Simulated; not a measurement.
# Be3F6, PBE: a self-consistent calculation at fixed positions

Program: an electronic-structure code (development build), plane waves with its own PAW datasets. The cell is strained, with displaced atoms. It was generated, and needn't be a real material.

## Input

Lengths are in Å, energies in eV and positions fractional. Keys for the starting density, mixing and convergence are left out.

```yaml
crystal:
  lattice:
    - [4.797487, -0.004409, 0.004157]
    - [-2.402562, 4.159178, 0.011697]
    - [0.004597, 0.017592, 5.308006]
  atoms:
    - { symbol: Be, position: [0.484974, 0.979462, 0.323041] }
    - { symbol: Be, position: [0.037661, 0.508748, 0.664293] }
    - { symbol: Be, position: [0.551393, 0.547001, 0.994625] }
    - { symbol: F, position: [0.454027, 0.275791, 0.188318] }
    - { symbol: F, position: [0.780991, 0.201238, 0.567932] }
    - { symbol: F, position: [0.7651, 0.566063, 0.853705] }
    - { symbol: F, position: [0.247507, 0.410286, 0.776802] }
    - { symbol: F, position: [0.169869, 0.773696, 0.463667] }
    - { symbol: F, position: [0.593596, 0.868087, 0.104393] }
kpoints:
  mp_grid: { grid: [4, 4, 4], shift: [0.5, 0.0, 0.0] }
magnetization:
  spin_polarized: false
scf:
  occupations: { method: fermi_dirac }
  lower_state_search: "off"
hamiltonian:
  pseudopotentials: { kind: paw }
  xc: pbe
basis:
  ecutwfc: 420
```

## Result

- Free energy: -5138.5783 eV per cell, -570.9531 eV per atom (its zero depends on the PAW datasets)
- Energy extrapolated to zero smearing: -5138.5783 eV per cell
- Valence electrons: 48
- k-points at the start of the run: 32
- Spin: not polarised

Electrons near each atom are the smooth valence density's integral over a sphere (radii in Å: Be 1.31, F 0.96). The spheres may overlap, only waves up to 11 Å⁻¹ are summed, and the values aren't ionic charges.

| Atom | Electrons |
|---|---|
| Be 1 | 4.91 |
| Be 2 | 6.25 |
| Be 3 | 7.45 |
| F 4 | 6.82 |
| F 5 | 6.81 |
| F 6 | 6.93 |
| F 7 | 6.84 |
| F 8 | 6.84 |
| F 9 | 6.84 |

Long-wave Fourier components of the smooth valence density, as its integral over the cell times exp(-iG·r), in electrons:

| h k l | d, Å | Re | Im |
|---|---|---|---|
| 0 0 1 | 5.308 | 0.46 | 2.90 |
| 1 -1 0 | 4.159 | -4.15 | -0.70 |
| 0 1 0 | 4.157 | -5.81 | -1.92 |
| 1 0 0 | 4.152 | -7.03 | 2.36 |
| 0 1 1 | 3.283 | -2.06 | -9.19 |
| 1 0 1 | 3.278 | -11.7 | 13.7 |
| 1 -1 -1 | 3.276 | 15.8 | -0.79 |
| 1 -1 1 | 3.271 | 8.07 | 2.41 |
| 1 0 -1 | 3.263 | -7.91 | -4.76 |
| 0 1 -1 | 3.262 | -6.26 | 12.6 |
| 0 0 2 | 2.654 | -0.57 | -3.54 |
| 1 -2 0 | 2.402 | -7.64 | 7.84 |
| 2 -1 0 | 2.399 | -3.96 | -3.55 |
| 1 1 0 | 2.398 | -1.12 | 5.37 |

This state isn't known to be the ground state.
